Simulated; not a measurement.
# Cd2O2B2H2, a composed functional: a self-consistent calculation at fixed positions

Program: an electronic-structure code (development build), plane waves with its own PAW datasets. The cell is a known structure type with other elements put in, at an estimated volume. It was generated, and needn't be a real material.

## Input

Lengths are in Å, energies in eV and positions fractional. Keys for the starting density, mixing and convergence are left out.

```yaml
crystal:
  lattice:
    - [3.253578, 0.0, 0.0]
    - [-1.626789, 2.817682, 0.0]
    - [0.0, 0.0, 9.082551]
  atoms:
    - { symbol: Cd, position: [0.3333, 0.6667, 0.00791] }
    - { symbol: Cd, position: [0.6666, 0.3333, 0.50791] }
    - { symbol: O, position: [0.0, 0.0, 0.0892] }
    - { symbol: O, position: [0.0, 0.0, 0.5892] }
    - { symbol: B, position: [0.3333, 0.6667, 0.3433] }
    - { symbol: B, position: [0.6666, 0.3333, 0.8433] }
    - { symbol: H, position: [0.0, 0.0, 0.18] }
    - { symbol: H, position: [0.0, 0.0, 0.68] }
kpoints:
  mp_grid: { grid: [6, 6, 2], shift: [0.0, 0.0, 0.0] }
magnetization:
  spin_polarized: false
scf:
  occupations: { method: fermi_dirac }
  lower_state_search: "off"
hamiltonian:
  pseudopotentials: { kind: paw }
  xc: { exchange: { pbe: 0.42, slater: 0.58 }, correlation: lda }
basis:
  ecutwfc: 420
```

## Result

- Free energy: -17851.5179 eV per cell, -2231.4397 eV per atom (its zero depends on the PAW datasets)
- Energy extrapolated to zero smearing: -17851.4922 eV per cell
- Valence electrons: 60
- k-points at the start of the run: 26
- Spin: not polarised

Electrons near each atom are the smooth valence density's integral over a sphere (radii in Å: Cd 1.40, O 0.95, B 1.15, H 0.66). The spheres may overlap, only waves up to 11 Å⁻¹ are summed, and the values aren't ionic charges.

| Atom | Electrons |
|---|---|
| Cd 1 | 19.40 |
| Cd 2 | 19.40 |
| O 3 | 6.13 |
| O 4 | 6.13 |
| B 5 | 2.30 |
| B 6 | 2.30 |
| H 7 | 1.53 |
| H 8 | 1.53 |

Long-wave Fourier components of the smooth valence density, as its integral over the cell times exp(-iG·r), in electrons:

| h k l | d, Å | Re | Im |
|---|---|---|---|
| 0 0 2 | 4.541 | 34.8 | -9.97 |
| 0 1 0 | 2.818 | -4.39 | 0.00 |
| 1 0 0 | 2.818 | -4.40 | 0.00 |
| 1 -1 0 | 2.818 | -4.40 | 0.00 |
| 0 1 1 | 2.691 | 2.52 | 20.6 |
| 0 1 -1 | 2.691 | -2.52 | 20.6 |
| 1 0 1 | 2.691 | -2.51 | -20.5 |
| 1 0 -1 | 2.691 | 2.52 | -20.5 |
| 1 -1 1 | 2.691 | 2.51 | 20.5 |
| 1 -1 -1 | 2.691 | -2.52 | 20.5 |
| 0 1 2 | 2.394 | -8.14 | -7.17 |
| 0 1 -2 | 2.394 | -8.14 | 7.17 |
| 1 0 2 | 2.394 | -8.15 | -7.17 |
| 1 0 -2 | 2.394 | -8.15 | 7.16 |

This state isn't known to be the ground state.
